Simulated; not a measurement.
# Ge8Al8Ba4, a composed functional: a self-consistent calculation at fixed positions

Program: an electronic-structure code (development build), plane waves with its own PAW datasets. The cell is a crystal's, with a point defect. It was generated, and needn't be a real material.

## Input

Lengths are in Å, energies in eV and positions fractional. Keys for the starting density, mixing and convergence are left out.

```yaml
crystal:
  lattice:
    - [-2.146327, 2.161888, 6.977521]
    - [8.6134, 0.045687, -0.005474]
    - [0.045687, 8.612604, 0.025085]
  atoms:
    - { symbol: Ge, position: [0.724927, 0.161741, 0.326854] }
    - { symbol: Ge, position: [0.748143, 0.693646, 0.303861] }
    - { symbol: Ge, position: [0.724754, 0.188253, 0.814898] }
    - { symbol: Ge, position: [0.718462, 0.675471, 0.795704] }
    - { symbol: Ge, position: [0.284521, 0.304251, 0.202256] }
    - { symbol: Al, position: [0.310156, 0.825023, 0.178604] }
    - { symbol: Ge, position: [0.246234, 0.307039, 0.691] }
    - { symbol: Ge, position: [0.241203, 0.819557, 0.684557] }
    - { symbol: Ba, position: [0.996433, 0.013724, 0.991792] }
    - { symbol: Ba, position: [0.015361, 0.512565, 0.987815] }
    - { symbol: Ba, position: [0.958554, 0.998506, 0.522873] }
    - { symbol: Ba, position: [0.976733, 0.48519, 0.49108] }
    - { symbol: Al, position: [0.503231, 0.113431, 0.623747] }
    - { symbol: Al, position: [0.509799, 0.623658, 0.618196] }
    - { symbol: Ge, position: [0.526954, 0.096439, 0.112766] }
    - { symbol: Al, position: [0.498025, 0.633758, 0.146509] }
    - { symbol: Al, position: [0.506697, 0.383682, 0.867021] }
    - { symbol: Al, position: [0.505045, 0.885188, 0.865775] }
    - { symbol: Al, position: [0.510602, 0.389305, 0.361337] }
    - { symbol: Al, position: [0.493303, 0.894001, 0.370381] }
kpoints:
  mp_grid: { grid: [3, 3, 3], shift: [0.5, 0.5, 0.5] }
magnetization:
  spin_polarized: false
scf:
  occupations: { method: fermi_dirac }
  lower_state_search: "off"
hamiltonian:
  pseudopotentials: { kind: paw }
  xc:
    exchange: { pbe: { weight: 1.0, kappa: 0.596, mu: 0.2688 } }
    correlation: pbe
basis:
  ecutwfc: 420
```

## Result

- Free energy: -62793.9155 eV per cell, -3139.6958 eV per atom (its zero depends on the PAW datasets)
- Energy extrapolated to zero smearing: -62793.8192 eV per cell
- Valence electrons: 176
- k-points at the start of the run: 14
- Spin: not polarised

Electrons near each atom are the smooth valence density's integral over a sphere (radii in Å: Ge 1.40, Al 1.40, Ba 1.40). The spheres may overlap, only waves up to 11 Å⁻¹ are summed, and the values aren't ionic charges.

| Atom | Electrons |
|---|---|
| Ge 1 | 13.04 |
| Ge 2 | 12.93 |
| Ge 3 | 13.05 |
| Ge 4 | 13.01 |
| Ge 5 | 12.87 |
| Al 6 | 2.32 |
| Ge 7 | 12.83 |
| Ge 8 | 12.83 |
| Ba 9 | 7.34 |
| Ba 10 | 7.33 |
| Ba 11 | 7.36 |
| Ba 12 | 7.33 |
| Al 13 | 2.02 |
| Al 14 | 1.95 |
| Ge 15 | 12.98 |
| Al 16 | 2.04 |
| Al 17 | 1.95 |
| Al 18 | 2.01 |
| Al 19 | 1.97 |
| Al 20 | 2.16 |

Long-wave Fourier components of the smooth valence density, as its integral over the cell times exp(-iG·r), in electrons:

| h k l | d, Å | Re | Im |
|---|---|---|---|
| 0 1 0 | 8.226 | 8.51 | -16.3 |
| 0 0 1 | 8.215 | 1.35 | 4.85 |
| 1 0 0 | 6.970 | -6.64 | 15.7 |
| 1 0 1 | 6.335 | 0.97 | 12.0 |
| 1 -1 0 | 6.321 | 0.61 | -1.29 |
| 0 1 1 | 6.123 | -7.00 | -10.6 |
| 1 -1 1 | 5.566 | -3.77 | -5.50 |
| 0 1 -1 | 5.546 | 15.3 | -4.27 |
| 1 1 0 | 4.678 | -17.8 | 14.6 |
| 1 0 -1 | 4.668 | -19.3 | -7.63 |
| 1 1 1 | 4.607 | 6.13 | 22.6 |
| 1 -1 -1 | 4.593 | -4.59 | -0.67 |
| 1 0 2 | 4.121 | -25.8 | 2.98 |
| 1 -2 0 | 4.116 | -38.8 | -12.5 |

This state isn't known to be the ground state.
